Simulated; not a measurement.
# Si2Mo10B4, r2SCAN: a self-consistent calculation at fixed positions

Program: an electronic-structure code (development build), plane waves with its own PAW datasets. The cell is strained, with displaced atoms. It was generated, and needn't be a real material.

## Input

Lengths are in Å, energies in eV and positions fractional. Keys for the starting density, mixing and convergence are left out.

```yaml
crystal:
  lattice:
    - [-0.012496, 6.125374, 0.022432]
    - [6.100798, -0.012496, 0.012967]
    - [3.032256, 3.035861, -5.642922]
  atoms:
    - { symbol: Si, position: [0.235771, 0.207375, 0.542642] }
    - { symbol: Si, position: [0.751835, 0.735006, 0.478513] }
    - { symbol: Mo, position: [0.802245, 0.314556, 0.717675] }
    - { symbol: Mo, position: [0.269488, 0.47606, 0.737682] }
    - { symbol: Mo, position: [0.478713, 0.991037, 0.730744] }
    - { symbol: Mo, position: [0.976196, 0.781593, 0.702823] }
    - { symbol: Mo, position: [0.706617, 0.505346, 0.290066] }
    - { symbol: Mo, position: [0.166731, 0.709729, 0.307122] }
    - { symbol: Mo, position: [0.977592, 0.203696, 0.268916] }
    - { symbol: Mo, position: [0.47879, 0.987717, 0.323363] }
    - { symbol: Mo, position: [0.006756, 0.987986, 0.997791] }
    - { symbol: Mo, position: [0.465789, 0.486676, 0.038208] }
    - { symbol: B, position: [0.895066, 0.360066, 0.991559] }
    - { symbol: B, position: [0.358616, 0.114318, 0.005864] }
    - { symbol: B, position: [0.096194, 0.656018, 0.012804] }
    - { symbol: B, position: [0.604594, 0.884709, 0.99714] }
kpoints:
  mp_grid: { grid: [4, 4, 3], shift: [0.0, 0.0, 0.5] }
magnetization:
  spin_polarized: false
scf:
  occupations: { method: fermi_dirac, width: 0.037 }
  lower_state_search: "off"
hamiltonian:
  pseudopotentials: { kind: paw }
  xc: r2scan
basis:
  ecutwfc: 500
```

## Result

- Free energy: -51582.6323 eV per cell, -3223.9145 eV per atom (its zero depends on the PAW datasets)
- Energy extrapolated to zero smearing: -51582.6085 eV per cell
- Valence electrons: 160
- k-points at the start of the run: 26
- Spin: not polarised

Electrons near each atom are the smooth valence density's integral over a sphere (radii in Å: Si 1.40, Mo 1.40, B 1.15). The spheres may overlap, only waves up to 11 Å⁻¹ are summed, and the values aren't ionic charges.

| Atom | Electrons |
|---|---|
| Si 1 | 3.95 |
| Si 2 | 4.18 |
| Mo 3 | 12.78 |
| Mo 4 | 12.89 |
| Mo 5 | 12.91 |
| Mo 6 | 12.80 |
| Mo 7 | 12.92 |
| Mo 8 | 12.95 |
| Mo 9 | 12.94 |
| Mo 10 | 12.76 |
| Mo 11 | 13.18 |
| Mo 12 | 12.69 |
| B 13 | 3.22 |
| B 14 | 3.01 |
| B 15 | 3.12 |
| B 16 | 2.91 |

Long-wave Fourier components of the smooth valence density, as its integral over the cell times exp(-iG·r), in electrons:

| h k l | d, Å | Re | Im |
|---|---|---|---|
| 0 0 1 | 5.660 | 5.41 | -0.83 |
| 1 0 0 | 5.404 | 5.94 | -2.37 |
| 0 1 0 | 5.380 | -0.56 | 1.17 |
| 1 0 1 | 5.371 | 3.15 | -2.49 |
| 0 1 1 | 5.361 | 1.06 | -3.11 |
| 1 -1 0 | 4.331 | -9.43 | -5.24 |
| 1 1 1 | 4.314 | -4.25 | -5.76 |
| 1 1 0 | 3.445 | 12.4 | -0.45 |
| 1 -1 -1 | 3.443 | 19.9 | 6.28 |
| 1 -1 1 | 3.436 | 17.5 | 2.51 |
| 1 1 2 | 3.417 | 15.9 | -0.48 |
| 1 0 -1 | 3.223 | -1.06 | -3.40 |
| 0 1 -1 | 3.215 | -2.27 | -3.94 |
| 0 1 2 | 3.203 | 1.10 | 7.66 |

This state isn't known to be the ground state.
